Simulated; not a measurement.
# Se8P2Cu6, r2SCAN +U: a self-consistent calculation at fixed positions

Program: an electronic-structure code (development build), plane waves with its own PAW datasets. The cell matches entry 1531879 of the Crystallography Open Database, at 1.001 times its volume per atom.

## Input

Lengths are in Å, energies in eV and positions fractional. Keys for the starting density, mixing and convergence are left out.

```yaml
crystal:
  lattice:
    - [7.686921, 0.0, 0.0]
    - [0.0, 6.657664, 0.0]
    - [0.0, 0.0, 6.378594]
  atoms:
    - { symbol: Se, position: [0.5, 0.68351, 0.64934] }
    - { symbol: Se, position: [0.0, 0.31649, 0.14934] }
    - { symbol: P, position: [0.5, 0.67577, 0.00079] }
    - { symbol: P, position: [0.0, 0.32423, 0.50079] }
    - { symbol: Se, position: [0.5, 0.36266, 0.12443] }
    - { symbol: Se, position: [0.0, 0.63734, 0.62443] }
    - { symbol: Cu, position: [0.25567, 0.18008, 0.98917] }
    - { symbol: Cu, position: [0.24433, 0.81992, 0.48917] }
    - { symbol: Cu, position: [0.74433, 0.18008, 0.98917] }
    - { symbol: Cu, position: [0.75567, 0.81992, 0.48917] }
    - { symbol: Se, position: [0.23839, 0.16421, 0.61509] }
    - { symbol: Se, position: [0.26161, 0.83579, 0.11509] }
    - { symbol: Se, position: [0.76161, 0.16421, 0.61509] }
    - { symbol: Se, position: [0.73839, 0.83579, 0.11509] }
    - { symbol: Cu, position: [0.5, 0.35175, 0.50364] }
    - { symbol: Cu, position: [0.0, 0.64825, 0.00364] }
kpoints:
  mp_grid: { grid: [3, 3, 3], shift: [0.0, 0.5, 0.0] }
magnetization:
  spin_polarized: false
scf:
  occupations: { method: fermi_dirac }
  lower_state_search: "off"
hamiltonian:
  pseudopotentials: { kind: paw }
  xc: r2scan
  hubbard:
    projectors: all-electron-ortho-atomic
    sites: [{ species: Cu, l: d, u_eff: 5.87 }]
basis:
  ecutwfc: 500
```

## Result

- Free energy: -85131.5167 eV per cell, -5320.7198 eV per atom (its zero depends on the PAW datasets)
- Energy extrapolated to zero smearing: -85131.5163 eV per cell
- Valence electrons: 252
- k-points at the start of the run: 8
- Spin: not polarised

Electrons near each atom are the smooth valence density's integral over a sphere (radii in Å: Se 1.40, P 1.39, Cu 1.40). The spheres may overlap, only waves up to 11 Å⁻¹ are summed, and the values aren't ionic charges.

| Atom | Electrons |
|---|---|
| Se 1 | 15.25 |
| Se 2 | 15.25 |
| P 3 | 4.93 |
| P 4 | 4.93 |
| Se 5 | 15.26 |
| Se 6 | 15.26 |
| Cu 7 | 18.68 |
| Cu 8 | 18.68 |
| Cu 9 | 18.68 |
| Cu 10 | 18.68 |
| Se 11 | 15.22 |
| Se 12 | 15.22 |
| Se 13 | 15.22 |
| Se 14 | 15.22 |
| Cu 15 | 18.60 |
| Cu 16 | 18.60 |

Eigenvalues of the Hubbard occupation matrices (for one spin):

- Cu 7 3d: 0.98 0.98 0.99 0.99 0.99
- Cu 8 3d: 0.98 0.98 0.99 0.99 0.99
- Cu 9 3d: 0.98 0.98 0.99 0.99 0.99
- Cu 10 3d: 0.98 0.98 0.99 0.99 0.99
- Cu 15 3d: 0.98 0.99 0.99 0.99 1.00
- Cu 16 3d: 0.98 0.99 0.99 0.99 1.00

Long-wave Fourier components of the smooth valence density, as its integral over the cell times exp(-iG·r), in electrons:

| h k l | d, Å | Re | Im |
|---|---|---|---|
| 0 1 0 | 6.658 | 4.63 | 0.00 |
| 1 1 0 | 5.032 | 0.00 | 16.2 |
| 1 -1 0 | 5.032 | 0.00 | -16.2 |
| 1 0 1 | 4.909 | 19.0 | -1.05 |
| 1 0 -1 | 4.909 | 19.0 | 1.05 |
| 0 1 1 | 4.606 | 1.08 | -22.8 |
| 0 1 -1 | 4.606 | -1.08 | -22.8 |
| 1 1 1 | 3.951 | -13.8 | -1.59 |
| 1 1 -1 | 3.951 | -13.8 | 1.59 |
| 1 -1 1 | 3.951 | -13.8 | -1.59 |
| 1 -1 -1 | 3.951 | -13.8 | 1.59 |
| 2 0 0 | 3.844 | -26.7 | 0.00 |
| 0 2 0 | 3.329 | -91.0 | 0.00 |
| 2 1 0 | 3.329 | -93.9 | 0.00 |

This state isn't known to be the ground state.
